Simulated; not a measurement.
# Pd4Tm2, PBE: a self-consistent calculation at fixed positions

Program: an electronic-structure code (development build), plane waves with its own PAW datasets. The cell is disordered. It was generated, and needn't be a real material.

## Input

Lengths are in Å, energies in eV and positions fractional. Keys for the starting density, mixing and convergence are left out.

```yaml
crystal:
  lattice:
    - [4.837374, -0.217509, 0.247757]
    - [-0.999624, 5.114338, -0.673259]
    - [-0.084557, 0.430782, 4.478696]
  atoms:
    - { symbol: Pd, position: [0.775687, 0.317625, 0.390882] }
    - { symbol: Pd, position: [0.296109, 0.418672, 0.409167] }
    - { symbol: Pd, position: [0.369043, 0.009945, 0.833203] }
    - { symbol: Pd, position: [0.887182, 0.086354, 0.850748] }
    - { symbol: Tm, position: [0.049189, 0.857473, 0.338452] }
    - { symbol: Tm, position: [0.621605, 0.551843, 0.903094] }
kpoints:
  mp_grid: { grid: [4, 4, 4], shift: [0.5, 0.0, 0.0] }
magnetization:
  spin_polarized: false
scf:
  occupations: { method: fermi_dirac }
  lower_state_search: "off"
hamiltonian:
  pseudopotentials: { kind: paw }
  xc: pbe
basis:
  ecutwfc: 420
```

## Result

- Free energy: -53715.5002 eV per cell, -8952.5834 eV per atom (its zero depends on the PAW datasets)
- Energy extrapolated to zero smearing: -53715.0781 eV per cell
- Valence electrons: 118
- k-points at the start of the run: 32
- Spin: not polarised

Electrons near each atom are the smooth valence density's integral over a sphere (radii in Å: Pd 1.40, Tm 1.40). The spheres may overlap, only waves up to 11 Å⁻¹ are summed, and the values aren't ionic charges.

| Atom | Electrons |
|---|---|
| Pd 1 | 17.61 |
| Pd 2 | 17.48 |
| Pd 3 | 17.51 |
| Pd 4 | 17.64 |
| Tm 5 | 21.09 |
| Tm 6 | 21.10 |

Long-wave Fourier components of the smooth valence density, as its integral over the cell times exp(-iG·r), in electrons:

| h k l | d, Å | Re | Im |
|---|---|---|---|
| 0 1 0 | 5.099 | 2.41 | -8.75 |
| 1 0 0 | 4.706 | 3.72 | 6.62 |
| 0 0 1 | 4.497 | -2.18 | 2.10 |
| 1 -1 0 | 3.963 | 15.0 | -16.0 |
| 0 1 -1 | 3.415 | 4.37 | -3.76 |
| 0 1 1 | 3.332 | 10.8 | 18.2 |
| 1 0 1 | 3.286 | -23.4 | -6.48 |
| 1 0 -1 | 3.217 | -7.13 | 31.8 |
| 1 1 0 | 3.107 | 31.3 | -6.57 |
| 1 -1 1 | 3.030 | 1.58 | 2.41 |
| 1 -1 -1 | 2.920 | 16.0 | -2.65 |
| 1 1 -1 | 2.558 | -23.6 | -12.2 |
| 1 1 1 | 2.555 | 17.1 | -29.6 |
| 0 2 0 | 2.550 | 21.6 | 11.4 |

This state isn't known to be the ground state.
